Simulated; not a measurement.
# Ag2LiSi2, r2SCAN: a self-consistent calculation at fixed positions

Program: an electronic-structure code (development build), plane waves with its own PAW datasets. The cell is a known structure type with other elements put in, at an estimated volume. It was generated, and needn't be a real material.

## Input

Lengths are in Å, energies in eV and positions fractional. Keys for the starting density, mixing and convergence are left out.

```yaml
crystal:
  lattice:
    - [0.0, 4.126946, 0.0]
    - [4.126946, 0.0, 0.0]
    - [2.063473, 2.063473, -4.837392]
  atoms:
    - { symbol: Ag, position: [0.75, 0.25, 0.5] }
    - { symbol: Ag, position: [0.25, 0.75, 0.5] }
    - { symbol: Li, position: [0.0, 0.0, 0.0] }
    - { symbol: Si, position: [0.375, 0.375, 0.25] }
    - { symbol: Si, position: [0.625, 0.625, 0.75] }
kpoints:
  mp_grid: { grid: [5, 5, 4], shift: [0.5, 0.5, 0.0] }
magnetization:
  spin_polarized: false
scf:
  occupations: { method: cold, width: 0.0693 }
  lower_state_search: "off"
hamiltonian:
  pseudopotentials: { kind: paw }
  xc: r2scan
basis:
  ecutwfc: 500
```

## Result

- Free energy: -16689.9086 eV per cell, -3337.9817 eV per atom (its zero depends on the PAW datasets)
- Energy extrapolated to zero smearing: -16689.9098 eV per cell
- Valence electrons: 49
- k-points at the start of the run: 33
- Spin: not polarised

Electrons near each atom are the smooth valence density's integral over a sphere (radii in Å: Ag 1.40, Li 1.40, Si 1.40). The spheres may overlap, only waves up to 11 Å⁻¹ are summed, and the values aren't ionic charges.

| Atom | Electrons |
|---|---|
| Ag 1 | 18.55 |
| Ag 2 | 18.55 |
| Li 3 | 2.44 |
| Si 4 | 3.70 |
| Si 5 | 3.70 |

Long-wave Fourier components of the smooth valence density, as its integral over the cell times exp(-iG·r), in electrons:

| h k l | d, Å | Re | Im |
|---|---|---|---|
| 0 0 1 | 4.837 | -29.7 | 0.00 |
| 0 1 0 | 3.796 | -0.51 | 0.00 |
| 0 1 1 | 3.796 | -0.52 | 0.00 |
| 1 0 0 | 3.796 | -0.51 | 0.00 |
| 1 0 1 | 3.796 | -0.52 | 0.00 |
| 1 1 1 | 2.918 | -21.0 | 0.00 |
| 1 -1 0 | 2.918 | -21.0 | 0.00 |
| 0 1 2 | 2.541 | 2.43 | 0.00 |
| 0 1 -1 | 2.541 | 2.42 | 0.00 |
| 1 0 2 | 2.541 | 2.43 | 0.00 |
| 1 0 -1 | 2.541 | 2.42 | 0.00 |
| 1 1 0 | 2.499 | 23.2 | 0.00 |
| 1 1 2 | 2.499 | 23.2 | 0.00 |
| 1 -1 1 | 2.499 | 23.2 | 0.00 |

This state isn't known to be the ground state.
